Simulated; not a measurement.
# In2Co3S2Cr4P4, r2SCAN: a self-consistent calculation at fixed positions

Program: an electronic-structure code (development build), plane waves with its own PAW datasets. The cell is a stack of two films. It was generated, and needn't be a real material.

## Input

Lengths are in Å, energies in eV and positions fractional. Keys for the starting density, mixing and convergence are left out.

```yaml
crystal:
  lattice:
    - [5.603209, -0.056966, 0.023779]
    - [0.059052, -5.500383, 0.061035]
    - [0.033527, -0.083012, 7.912246]
  atoms:
    - { symbol: In, position: [0.517796, 0.712286, 0.36379] }
    - { symbol: Co, position: [0.237302, 0.465235, 0.139282] }
    - { symbol: Co, position: [0.028289, 0.723225, 0.36652] }
    - { symbol: Co, position: [0.255924, 0.964816, 0.135995] }
    - { symbol: S, position: [0.537491, 0.202617, 0.158222] }
    - { symbol: S, position: [0.924105, 0.717977, 0.122814] }
    - { symbol: In, position: [0.010909, 0.204474, 0.382559] }
    - { symbol: Cr, position: [0.629347, 0.88829, 0.845716] }
    - { symbol: Cr, position: [0.608639, 0.55818, 0.65011] }
    - { symbol: Cr, position: [0.136912, 0.390828, 0.648061] }
    - { symbol: Cr, position: [0.140566, 0.060917, 0.863482] }
    - { symbol: P, position: [0.816864, 0.349462, 0.874565] }
    - { symbol: P, position: [0.428075, 0.098284, 0.657033] }
    - { symbol: P, position: [0.935832, 0.850377, 0.665246] }
    - { symbol: P, position: [0.317512, 0.603239, 0.849713] }
kpoints:
  mp_grid: { grid: [3, 4, 3], shift: [0.0, 0.5, 0.5] }
magnetization:
  spin_polarized: false
scf:
  occupations: { method: fermi_dirac }
  lower_state_search: "off"
hamiltonian:
  pseudopotentials: { kind: paw }
  xc: r2scan
basis:
  ecutwfc: 500
```

## Result

- Free energy: -44993.5587 eV per cell, -2999.5706 eV per atom (its zero depends on the PAW datasets)
- Energy extrapolated to zero smearing: -44993.3213 eV per cell
- Valence electrons: 165
- k-points at the start of the run: 18
- Spin: not polarised

Electrons near each atom are the smooth valence density's integral over a sphere (radii in Å: In 1.40, Co 1.39, S 1.32, Cr 1.40, P 1.39). The spheres may overlap, only waves up to 11 Å⁻¹ are summed, and the values aren't ionic charges.

| Atom | Electrons |
|---|---|
| In 1 | 11.52 |
| Co 2 | 16.91 |
| Co 3 | 17.00 |
| Co 4 | 17.09 |
| S 5 | 5.46 |
| S 6 | 5.63 |
| In 7 | 11.54 |
| Cr 8 | 13.74 |
| Cr 9 | 13.66 |
| Cr 10 | 13.73 |
| Cr 11 | 13.75 |
| P 12 | 4.44 |
| P 13 | 4.81 |
| P 14 | 4.75 |
| P 15 | 4.80 |

Long-wave Fourier components of the smooth valence density, as its integral over the cell times exp(-iG·r), in electrons:

| h k l | d, Å | Re | Im |
|---|---|---|---|
| 0 0 1 | 7.911 | 1.83 | -6.06 |
| 1 0 0 | 5.602 | 13.4 | -32.2 |
| 0 1 0 | 5.499 | -1.80 | 15.4 |
| 1 0 1 | 4.590 | -29.0 | -27.3 |
| 0 1 1 | 4.561 | 30.3 | -4.53 |
| 1 0 -1 | 4.554 | 12.1 | -3.38 |
| 0 1 -1 | 4.470 | 9.37 | -7.22 |
| 1 1 0 | 3.966 | -12.0 | -12.6 |
| 0 0 2 | 3.955 | -23.4 | -2.13 |
| 1 -1 0 | 3.884 | 15.8 | 9.06 |
| 1 1 1 | 3.576 | 10.9 | -6.44 |
| 1 1 -1 | 3.515 | -15.3 | 10.5 |
| 1 -1 -1 | 3.500 | 6.67 | -19.4 |
| 1 -1 1 | 3.473 | -16.1 | 8.66 |

This state isn't known to be the ground state.
